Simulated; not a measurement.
# S6Ti4, r2SCAN: a self-consistent calculation at fixed positions

Program: an electronic-structure code (development build), plane waves with its own PAW datasets. The cell is a known structure type with other elements put in, then strained and with its atoms displaced. It was generated, and needn't be a real material.

## Input

Lengths are in Å, energies in eV and positions fractional. Keys for the starting density, mixing and convergence are left out.

```yaml
crystal:
  lattice:
    - [0.016182, 3.097364, 0.014358]
    - [8.999425, -1.501291, 0.040533]
    - [-0.352246, 1.517304, -6.449627]
  atoms:
    - { symbol: S, position: [0.1096, 0.975689, 0.745836] }
    - { symbol: S, position: [0.894936, 0.019546, 0.264905] }
    - { symbol: Ti, position: [0.19241, 0.384946, 0.948019] }
    - { symbol: Ti, position: [0.80746, 0.610413, 0.055682] }
    - { symbol: Ti, position: [0.398661, 0.850358, 0.042804] }
    - { symbol: Ti, position: [0.564715, 0.130108, 0.989868] }
    - { symbol: S, position: [0.213321, 0.705189, 0.336738] }
    - { symbol: S, position: [0.829556, 0.2716, 0.645211] }
    - { symbol: S, position: [0.403472, 0.63834, 0.791056] }
    - { symbol: S, position: [0.493416, 0.351239, 0.219551] }
kpoints:
  mp_grid: { grid: [6, 2, 3], shift: [0.0, 0.0, 0.0] }
magnetization:
  spin_polarized: false
scf:
  occupations: { method: fermi_dirac }
  lower_state_search: "off"
hamiltonian:
  pseudopotentials: { kind: paw }
  xc: r2scan
basis:
  ecutwfc: 500
```

## Result

- Free energy: -15461.5377 eV per cell, -1546.1538 eV per atom (its zero depends on the PAW datasets)
- Energy extrapolated to zero smearing: -15461.4001 eV per cell
- Valence electrons: 84
- k-points at the start of the run: 20
- Spin: not polarised

Electrons near each atom are the smooth valence density's integral over a sphere (radii in Å: S 1.32, Ti 1.40). The spheres may overlap, only waves up to 11 Å⁻¹ are summed, and the values aren't ionic charges.

| Atom | Electrons |
|---|---|
| S 1 | 5.25 |
| S 2 | 5.32 |
| Ti 3 | 11.25 |
| Ti 4 | 11.44 |
| Ti 5 | 11.16 |
| Ti 6 | 11.06 |
| S 7 | 5.33 |
| S 8 | 5.15 |
| S 9 | 5.53 |
| S 10 | 5.48 |

Long-wave Fourier components of the smooth valence density, as the integral over the cell of the density times exp(-iG·r), in electrons:

| h k l | d, Å | Re | Im |
|---|---|---|---|
| 0 1 0 | 8.991 | -0.94 | 0.43 |
| 0 0 1 | 6.455 | 36.3 | -2.74 |
| 0 1 -1 | 5.402 | -8.68 | 1.47 |
| 0 1 1 | 5.098 | 3.38 | 0.51 |
| 0 2 0 | 4.495 | -1.97 | -1.34 |
| 0 2 -1 | 3.799 | 2.74 | -1.14 |
| 0 2 1 | 3.588 | 1.64 | 0.40 |
| 0 0 2 | 3.227 | 13.1 | -2.82 |
| 0 1 -2 | 3.098 | -5.03 | 0.63 |
| 0 3 0 | 2.997 | 7.67 | -0.69 |
| 1 0 0 | 2.988 | -6.04 | -3.33 |
| 0 1 2 | 2.980 | 1.26 | -2.30 |
| 1 -1 1 | 2.966 | -10.6 | -1.02 |
| 1 -1 0 | 2.965 | -8.16 | 0.65 |

This state isn't known to be the ground state.
